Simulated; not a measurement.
# Co2Sb4S8, r2SCAN: a self-consistent calculation at fixed positions

Program: an electronic-structure code (development build), plane waves with its own PAW datasets. The cell is a known structure type with other elements put in, then strained and with its atoms displaced. It was generated, and needn't be a real material.

## Input

Lengths are in Å, energies in eV and positions fractional. Keys for the starting density, mixing and convergence are left out.

```yaml
crystal:
  lattice:
    - [0.23304, 5.65359, 5.346893]
    - [5.443722, 0.279759, 5.300173]
    - [5.670982, 5.83413, 0.0525]
  atoms:
    - { symbol: Co, position: [0.012383, 0.022985, 0.978831] }
    - { symbol: Co, position: [0.236736, 0.262333, 0.24662] }
    - { symbol: Sb, position: [0.595013, 0.606718, 0.665419] }
    - { symbol: Sb, position: [0.106662, 0.628194, 0.660005] }
    - { symbol: Sb, position: [0.599157, 0.611047, 0.148704] }
    - { symbol: Sb, position: [0.638673, 0.079021, 0.625283] }
    - { symbol: S, position: [0.400981, 0.391683, 0.394335] }
    - { symbol: S, position: [0.385337, 0.886467, 0.885659] }
    - { symbol: S, position: [0.393893, 0.378272, 0.831075] }
    - { symbol: S, position: [0.830498, 0.416066, 0.883593] }
    - { symbol: S, position: [0.851751, 0.345072, 0.37421] }
    - { symbol: S, position: [0.8507, 0.866377, 0.876025] }
    - { symbol: S, position: [0.366681, 0.849818, 0.397549] }
    - { symbol: S, position: [0.884578, 0.840327, 0.40199] }
kpoints:
  mp_grid: { grid: [3, 3, 3], shift: [0.0, 0.5, 0.0] }
magnetization:
  spin_polarized: false
scf:
  occupations: { method: fermi_dirac }
  lower_state_search: "off"
hamiltonian:
  pseudopotentials: { kind: paw }
  xc: r2scan
basis:
  ecutwfc: 500
```

## Result

- Free energy: -43501.5274 eV per cell, -3107.2520 eV per atom (its zero depends on the PAW datasets)
- Energy extrapolated to zero smearing: -43501.2168 eV per cell
- Valence electrons: 142
- k-points at the start of the run: 14
- Spin: not polarised

Electrons near each atom are the smooth valence density's integral over a sphere (radii in Å: Co 1.39, Sb 1.40, S 1.32). The spheres may overlap, only waves up to 11 Å⁻¹ are summed, and the values aren't ionic charges.

| Atom | Electrons |
|---|---|
| Co 1 | 16.14 |
| Co 2 | 16.00 |
| Sb 3 | 13.06 |
| Sb 4 | 13.08 |
| Sb 5 | 13.21 |
| Sb 6 | 13.14 |
| S 7 | 5.51 |
| S 8 | 5.45 |
| S 9 | 5.47 |
| S 10 | 5.45 |
| S 11 | 5.32 |
| S 12 | 5.36 |
| S 13 | 5.33 |
| S 14 | 5.29 |

Long-wave Fourier components of the smooth valence density, as its integral over the cell times exp(-iG·r), in electrons:

| h k l | d, Å | Re | Im |
|---|---|---|---|
| 1 1 1 | 6.492 | -6.52 | -9.68 |
| 0 0 1 | 6.410 | -1.12 | 9.06 |
| 1 0 0 | 6.146 | -5.14 | 2.38 |
| 0 1 0 | 6.076 | -4.91 | 3.36 |
| 1 0 1 | 5.588 | -0.92 | -0.88 |
| 0 1 1 | 5.427 | -6.63 | 0.65 |
| 1 1 0 | 5.297 | 4.82 | -2.88 |
| 1 1 2 | 4.066 | 28.2 | 2.48 |
| 2 1 1 | 3.880 | 28.7 | 1.87 |
| 0 1 -1 | 3.810 | 27.7 | -4.52 |
| 1 0 -1 | 3.791 | 27.4 | -2.30 |
| 1 2 1 | 3.790 | 28.4 | -6.97 |
| 1 -1 0 | 3.741 | 28.5 | 4.51 |
| 2 1 2 | 3.442 | 25.2 | -28.1 |

This state isn't known to be the ground state.
